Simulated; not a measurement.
# Pd2Rh2Se10K2, PBE: a self-consistent calculation at fixed positions

Program: an electronic-structure code (development build), plane waves with its own PAW datasets. The cell is a known structure type with other elements put in, then strained and with its atoms displaced. It was generated, and needn't be a real material.

## Input

Lengths are in Å, energies in eV and positions fractional. Keys for the starting density, mixing and convergence are left out.

```yaml
crystal:
  lattice:
    - [6.108934, 0.060543, -0.003094]
    - [0.071607, 7.330077, 0.168244]
    - [-1.898318, 0.181648, 8.599646]
  atoms:
    - { symbol: Pd, position: [0.488263, 0.995992, 0.492093] }
    - { symbol: Pd, position: [0.503917, 0.48846, 0.494625] }
    - { symbol: Rh, position: [0.111034, 0.256484, 0.599062] }
    - { symbol: Rh, position: [0.874892, 0.757293, 0.391764] }
    - { symbol: Se, position: [0.729433, 0.259364, 0.64411] }
    - { symbol: Se, position: [0.288678, 0.745819, 0.337344] }
    - { symbol: Se, position: [0.709519, 0.234877, 0.893681] }
    - { symbol: Se, position: [0.266816, 0.75907, 0.103621] }
    - { symbol: Se, position: [0.064397, 0.746456, 0.677459] }
    - { symbol: Se, position: [0.964302, 0.264329, 0.337813] }
    - { symbol: Se, position: [0.315954, 0.992886, 0.724607] }
    - { symbol: Se, position: [0.673438, 0.466495, 0.30248] }
    - { symbol: Se, position: [0.702264, 0.994245, 0.270427] }
    - { symbol: Se, position: [0.297023, 0.516367, 0.693417] }
    - { symbol: K, position: [0.272044, 0.249996, 0.040578] }
    - { symbol: K, position: [0.713342, 0.749668, 0.955985] }
kpoints:
  mp_grid: { grid: [3, 3, 2], shift: [0.0, 0.5, 0.5] }
magnetization:
  spin_polarized: false
scf:
  occupations: { method: fermi_dirac }
  lower_state_search: "off"
hamiltonian:
  pseudopotentials: { kind: paw }
  xc: pbe
basis:
  ecutwfc: 420
```

## Result

- Free energy: -84519.6429 eV per cell, -5282.4777 eV per atom (its zero depends on the PAW datasets)
- Energy extrapolated to zero smearing: -84519.4934 eV per cell
- Valence electrons: 248
- k-points at the start of the run: 9
- Spin: not polarised

Electrons near each atom are the smooth valence density's integral over a sphere (radii in Å: Pd 1.40, Rh 1.40, Se 1.40, K 1.40). The spheres may overlap, only waves up to 11 Å⁻¹ are summed, and the values aren't ionic charges.

| Atom | Electrons |
|---|---|
| Pd 1 | 17.26 |
| Pd 2 | 17.77 |
| Rh 3 | 16.55 |
| Rh 4 | 16.44 |
| Se 5 | 15.32 |
| Se 6 | 15.48 |
| Se 7 | 15.11 |
| Se 8 | 15.39 |
| Se 9 | 15.28 |
| Se 10 | 15.27 |
| Se 11 | 15.16 |
| Se 12 | 15.46 |
| Se 13 | 15.34 |
| Se 14 | 15.46 |
| K 15 | 7.82 |
| K 16 | 7.83 |

Long-wave Fourier components of the smooth valence density, as its integral over the cell times exp(-iG·r), in electrons:

| h k l | d, Å | Re | Im |
|---|---|---|---|
| 0 0 1 | 8.592 | -65.8 | -2.27 |
| 0 1 0 | 7.323 | -0.10 | -1.06 |
| 1 0 0 | 5.963 | -16.7 | -2.83 |
| 0 1 1 | 5.705 | 34.1 | 3.79 |
| 1 0 -1 | 5.487 | -24.2 | -2.00 |
| 0 1 -1 | 5.450 | -17.0 | 4.51 |
| 1 1 0 | 4.691 | 31.5 | 0.41 |
| 1 -1 0 | 4.559 | -33.3 | 1.37 |
| 1 0 1 | 4.466 | 27.4 | 1.96 |
| 1 -1 -1 | 4.397 | -19.6 | 3.49 |
| 1 1 -1 | 4.386 | 14.1 | 5.08 |
| 0 0 2 | 4.296 | -14.1 | 2.17 |
| 1 0 -2 | 3.911 | 30.8 | 6.56 |
| 1 1 1 | 3.893 | -11.0 | 3.07 |

This state isn't known to be the ground state.
